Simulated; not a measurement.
# Lu2H4, PBE: a self-consistent calculation at fixed positions

Program: an electronic-structure code (development build), plane waves with its own PAW datasets. The cell is strained, with displaced atoms. It was generated, and needn't be a real material.

## Input

Lengths are in Å, energies in eV and positions fractional. Keys for the starting density, mixing and convergence are left out.

```yaml
crystal:
  lattice:
    - [-2.593968, 0.110149, 2.635584]
    - [2.535727, 0.010373, 2.577343]
    - [-0.099776, 5.201418, 0.120521]
  atoms:
    - { symbol: Lu, position: [0.974479, 0.037711, 0.040812] }
    - { symbol: Lu, position: [0.47861, 0.502584, 0.524739] }
    - { symbol: H, position: [0.995725, 0.463078, 0.238183] }
    - { symbol: H, position: [0.526282, 0.086134, 0.758361] }
    - { symbol: H, position: [0.979421, 0.492678, 0.724035] }
    - { symbol: H, position: [0.566456, 0.878269, 0.251028] }
kpoints:
  mp_grid: { grid: [5, 5, 4], shift: [0.5, 0.0, 0.5] }
magnetization:
  spin_polarized: false
scf:
  occupations: { method: fermi_dirac }
  lower_state_search: "off"
hamiltonian:
  pseudopotentials: { kind: paw }
  xc: pbe
basis:
  ecutwfc: 420
```

## Result

- Free energy: -29530.8482 eV per cell, -4921.8080 eV per atom (its zero depends on the PAW datasets)
- Energy extrapolated to zero smearing: -29530.8222 eV per cell
- Valence electrons: 54
- k-points at the start of the run: 50
- Spin: not polarised

Electrons near each atom are the smooth valence density's integral over a sphere (radii in Å: Lu 1.40, H 0.66). The spheres may overlap, only waves up to 11 Å⁻¹ are summed, and the values aren't ionic charges.

| Atom | Electrons |
|---|---|
| Lu 1 | 22.94 |
| Lu 2 | 22.93 |
| H 3 | 0.72 |
| H 4 | 0.69 |
| H 5 | 0.68 |
| H 6 | 0.72 |

Long-wave Fourier components of the smooth valence density, as its integral over the cell times exp(-iG·r), in electrons:

| h k l | d, Å | Re | Im |
|---|---|---|---|
| 0 0 1 | 5.194 | -0.50 | -2.14 |
| 1 0 0 | 3.692 | 0.00 | 1.12 |
| 0 1 0 | 3.615 | -0.85 | -4.24 |
| 1 0 1 | 3.098 | 34.9 | -2.11 |
| 0 1 1 | 2.974 | 32.7 | -10.9 |
| 0 1 -1 | 2.960 | 33.1 | 2.57 |
| 1 0 -1 | 2.928 | 31.4 | 11.7 |
| 1 1 0 | 2.604 | 28.9 | 0.57 |
| 0 0 2 | 2.597 | 26.0 | -12.8 |
| 1 -1 0 | 2.563 | 27.6 | 8.85 |
| 1 1 1 | 2.372 | -1.45 | -4.10 |
| 1 -1 1 | 2.334 | 0.90 | 1.77 |
| 1 1 -1 | 2.286 | 0.98 | -1.40 |
| 1 -1 -1 | 2.265 | -3.18 | 4.61 |

This state isn't known to be the ground state.
